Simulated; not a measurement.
# GeCu2Se4Cd, PBE: a self-consistent calculation at fixed positions

Program: an electronic-structure code (development build), plane waves with its own PAW datasets. The cell is strained, with displaced atoms. It was generated, and needn't be a real material.

## Input

Lengths are in Å, energies in eV and positions fractional. Keys for the starting density, mixing and convergence are left out.

```yaml
crystal:
  lattice:
    - [-0.103745, 5.531266, -0.050014]
    - [5.469633, -0.103745, -0.044521]
    - [2.725749, 2.761847, -5.437658]
  atoms:
    - { symbol: Ge, position: [0.474109, 0.485521, 0.046584] }
    - { symbol: Cu, position: [0.23568, 0.741617, 0.493853] }
    - { symbol: Cu, position: [0.762788, 0.253227, 0.453386] }
    - { symbol: Se, position: [0.393837, 0.439389, 0.714524] }
    - { symbol: Se, position: [0.596071, 0.130473, 0.280691] }
    - { symbol: Se, position: [0.82494, 0.852861, 0.763365] }
    - { symbol: Se, position: [0.161108, 0.582217, 0.266852] }
    - { symbol: Cd, position: [0.00875, 0.979743, 0.995264] }
kpoints:
  mp_grid: { grid: [4, 4, 4], shift: [0.5, 0.0, 0.5] }
magnetization:
  spin_polarized: false
scf:
  occupations: { method: fermi_dirac }
  lower_state_search: "off"
hamiltonian:
  pseudopotentials: { kind: paw }
  xc: pbe
basis:
  ecutwfc: 420
```

## Result

- Free energy: -47675.5322 eV per cell, -5959.4415 eV per atom (its zero depends on the PAW datasets)
- Energy extrapolated to zero smearing: -47675.5319 eV per cell
- Valence electrons: 136
- k-points at the start of the run: 32
- Spin: not polarised

Electrons near each atom are the smooth valence density's integral over a sphere (radii in Å: Ge 1.40, Cu 1.40, Se 1.40, Cd 1.40). The spheres may overlap, only waves up to 11 Å⁻¹ are summed, and the values aren't ionic charges.

| Atom | Electrons |
|---|---|
| Ge 1 | 13.75 |
| Cu 2 | 19.03 |
| Cu 3 | 19.07 |
| Se 4 | 15.22 |
| Se 5 | 15.59 |
| Se 6 | 15.31 |
| Se 7 | 15.72 |
| Cd 8 | 18.85 |

Long-wave Fourier components of the smooth valence density, as its integral over the cell times exp(-iG·r), in electrons:

| h k l | d, Å | Re | Im |
|---|---|---|---|
| 0 0 1 | 5.389 | -11.0 | -8.60 |
| 1 0 1 | 4.956 | 3.14 | 3.54 |
| 0 1 1 | 4.908 | -3.94 | 6.14 |
| 1 0 0 | 4.882 | -0.44 | -2.93 |
| 0 1 0 | 4.843 | -3.24 | 3.58 |
| 1 -1 0 | 3.963 | -4.92 | 7.39 |
| 1 1 1 | 3.815 | -4.03 | -6.98 |
| 1 -1 1 | 3.194 | 52.6 | 42.2 |
| 1 -1 -1 | 3.191 | 55.7 | -47.7 |
| 1 1 2 | 3.150 | 48.5 | -35.1 |
| 1 1 0 | 3.079 | 50.9 | 45.6 |
| 1 0 2 | 3.038 | 0.70 | 4.60 |
| 0 1 2 | 3.026 | 14.5 | 12.8 |
| 1 0 -1 | 2.987 | 8.39 | -1.91 |

This state isn't known to be the ground state.
